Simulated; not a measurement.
# Ag2Hg2As2S6, r2SCAN: a self-consistent calculation at fixed positions

Program: an electronic-structure code (development build), plane waves with its own PAW datasets. The cell is a slab in vacuum. It was generated, and needn't be a real material.

## Input

Lengths are in Å, energies in eV and positions fractional. Keys for the starting density, mixing and convergence are left out.

```yaml
crystal:
  lattice:
    - [6.318901, 0.0, 0.0]
    - [-3.073532, -5.524258, 0.0]
    - [0.0, 0.0, 22.93164738]
  atoms:
    - { symbol: Ag, position: [0.06282, 0.023275, 0.38321238] }
    - { symbol: Ag, position: [0.267015, 0.313212, 0.53216693] }
    - { symbol: Hg, position: [0.631064, 0.002375, 0.52424061] }
    - { symbol: Hg, position: [0.725323, 0.362688, 0.37521997] }
    - { symbol: As, position: [0.411868, 0.7, 0.37066679] }
    - { symbol: As, position: [0.952294, 0.648208, 0.52318998] }
    - { symbol: S, position: [0.908232, 0.891879, 0.62933322] }
    - { symbol: S, position: [0.631065, 0.652516, 0.48229207] }
    - { symbol: S, position: [0.938807, 0.3731, 0.46255976] }
    - { symbol: S, position: [0.6158, 0.170391, 0.61102448] }
    - { symbol: S, position: [0.210697, 0.4766, 0.62782407] }
    - { symbol: S, position: [0.229141, 0.97929, 0.47648857] }
kpoints:
  mp_grid: { grid: [3, 3, 1], shift: [0.5, 0.5, 0.0] }
magnetization:
  spin_polarized: false
scf:
  occupations: { method: fermi_dirac }
  lower_state_search: "off"
hamiltonian:
  pseudopotentials: { kind: paw }
  xc: r2scan
efield:
  axis: 3
  dipole_correction: true
basis:
  ecutwfc: 500
```

## Result

- Free energy: -58018.4147 eV per cell, -4834.8679 eV per atom (its zero depends on the PAW datasets)
- Energy extrapolated to zero smearing: -58018.2257 eV per cell
- Valence electrons: 144
- k-points at the start of the run: 5
- Spin: not polarised

Electrons near each atom are the smooth valence density's integral over a sphere (radii in Å: Ag 1.40, Hg 1.40, As 1.40, S 1.32). The spheres may overlap, only waves up to 11 Å⁻¹ are summed, and the values aren't ionic charges.

| Atom | Electrons |
|---|---|
| Ag 1 | 17.84 |
| Ag 2 | 18.07 |
| Hg 3 | 18.77 |
| Hg 4 | 18.50 |
| As 5 | 13.46 |
| As 6 | 14.20 |
| S 7 | 4.78 |
| S 8 | 5.41 |
| S 9 | 5.49 |
| S 10 | 5.06 |
| S 11 | 4.85 |
| S 12 | 5.47 |

Long-wave Fourier components of the smooth valence density, as its integral over the cell times exp(-iG·r), in electrons:

| h k l | d, Å | Re | Im |
|---|---|---|---|
| 0 0 1 | 22.932 | -121 | -18.9 |
| 0 0 2 | 11.466 | 66.6 | 23.4 |
| 0 0 3 | 7.644 | -12.7 | -8.29 |
| 0 0 4 | 5.733 | -13.0 | -19.2 |
| 0 1 0 | 5.524 | 4.11 | -8.99 |
| 1 0 0 | 5.522 | 3.79 | 5.25 |
| 1 -1 0 | 5.448 | 1.80 | 0.89 |
| 0 1 1 | 5.371 | -3.68 | 8.99 |
| 0 1 -1 | 5.371 | -4.73 | 6.72 |
| 1 0 1 | 5.368 | -0.18 | -3.92 |
| 1 0 -1 | 5.368 | -6.40 | -4.05 |
| 1 -1 1 | 5.301 | -7.40 | -0.01 |
| 1 -1 -1 | 5.301 | 4.31 | -1.53 |
| 0 1 2 | 4.977 | 2.68 | -5.78 |

This state isn't known to be the ground state.
